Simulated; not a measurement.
# Sn4F10O2, LDA: a self-consistent calculation at fixed positions

Program: an electronic-structure code (development build), plane waves with its own PAW datasets. The cell is a slab in vacuum. It was generated, and needn't be a real material.

## Input

Lengths are in Å, energies in eV and positions fractional. Keys for the starting density, mixing and convergence are left out.

```yaml
crystal:
  lattice:
    - [5.734297, 0.0, 0.0]
    - [-2.586686, -7.501492, 0.0]
    - [0.0, 0.0, 19.59076984]
  atoms:
    - { symbol: Sn, position: [0.021247, 0.807087, 0.59844165] }
    - { symbol: Sn, position: [0.605624, 0.457668, 0.5779227] }
    - { symbol: Sn, position: [0.118586, 0.545432, 0.45472801] }
    - { symbol: Sn, position: [0.637362, 0.043902, 0.46309562] }
    - { symbol: F, position: [0.815471, 0.512996, 0.39722012] }
    - { symbol: F, position: [0.442583, 0.592724, 0.51644685] }
    - { symbol: F, position: [0.2538, 0.811, 0.43165899] }
    - { symbol: F, position: [0.011181, 0.318385, 0.48622784] }
    - { symbol: F, position: [0.369834, 0.912793, 0.5534972] }
    - { symbol: F, position: [0.539392, 0.277149, 0.51181043] }
    - { symbol: F, position: [0.275298, 0.354903, 0.62228859] }
    - { symbol: F, position: [0.740133, 0.821043, 0.40394732] }
    - { symbol: F, position: [0.892055, 0.949876, 0.53631337] }
    - { symbol: F, position: [0.368987, 0.14584, 0.38218316] }
    - { symbol: O, position: [0.961392, 0.611754, 0.53435253] }
    - { symbol: O, position: [0.319112, 0.501319, 0.37771141] }
kpoints:
  mp_grid: { grid: [4, 3, 1], shift: [0.5, 0.0, 0.0] }
magnetization:
  spin_polarized: false
scf:
  occupations: { method: fermi_dirac }
hamiltonian:
  pseudopotentials: { kind: paw }
  xc: lda
basis:
  ecutwfc: 420
efield:
  axis: 3
  dipole_correction: true
```

## Result

- Free energy: -32555.5590 eV per cell, -2034.7224 eV per atom (its zero depends on the PAW datasets)
- Energy extrapolated to zero smearing: -32555.3416 eV per cell
- Valence electrons: 138
- k-points at the start of the run: 6
- Spin: not polarised

Electrons near each atom are the smooth valence density's integral over a sphere (radii in Å: Sn 1.40, F 0.96, O 0.95). The spheres may overlap, only waves up to 11 Å⁻¹ are summed, and the values aren't ionic charges.

| Atom | Electrons |
|---|---|
| Sn 1 | 12.54 |
| Sn 2 | 12.61 |
| Sn 3 | 13.13 |
| Sn 4 | 11.72 |
| F 5 | 6.60 |
| F 6 | 6.71 |
| F 7 | 6.64 |
| F 8 | 6.77 |
| F 9 | 6.66 |
| F 10 | 6.73 |
| F 11 | 6.63 |
| F 12 | 6.46 |
| F 13 | 6.69 |
| F 14 | 6.42 |
| O 15 | 5.77 |
| O 16 | 5.26 |

Long-wave Fourier components of the smooth valence density, as its integral over the cell times exp(-iG·r), in electrons:

| h k l | d, Å | Re | Im |
|---|---|---|---|
| 0 0 1 | 19.591 | -122 | -2.08 |
| 0 0 2 | 9.795 | 80.8 | 2.88 |
| 0 1 0 | 7.502 | -16.5 | 11.0 |
| 0 1 1 | 7.005 | 12.4 | -10.7 |
| 0 1 -1 | 7.005 | 14.7 | -9.13 |
| 0 0 3 | 6.530 | -32.8 | -1.72 |
| 0 1 2 | 5.956 | -4.60 | 8.02 |
| 0 1 -2 | 5.956 | -8.44 | 5.07 |
| 1 0 0 | 5.421 | -2.23 | -4.55 |
| 1 -1 0 | 5.288 | -5.58 | -11.6 |
| 1 0 1 | 5.225 | 2.13 | 5.67 |
| 1 0 -1 | 5.225 | 1.35 | -1.34 |
| 1 -1 1 | 5.105 | 17.0 | 19.1 |
| 1 -1 -1 | 5.105 | -0.11 | -2.47 |

This state isn't known to be the ground state.
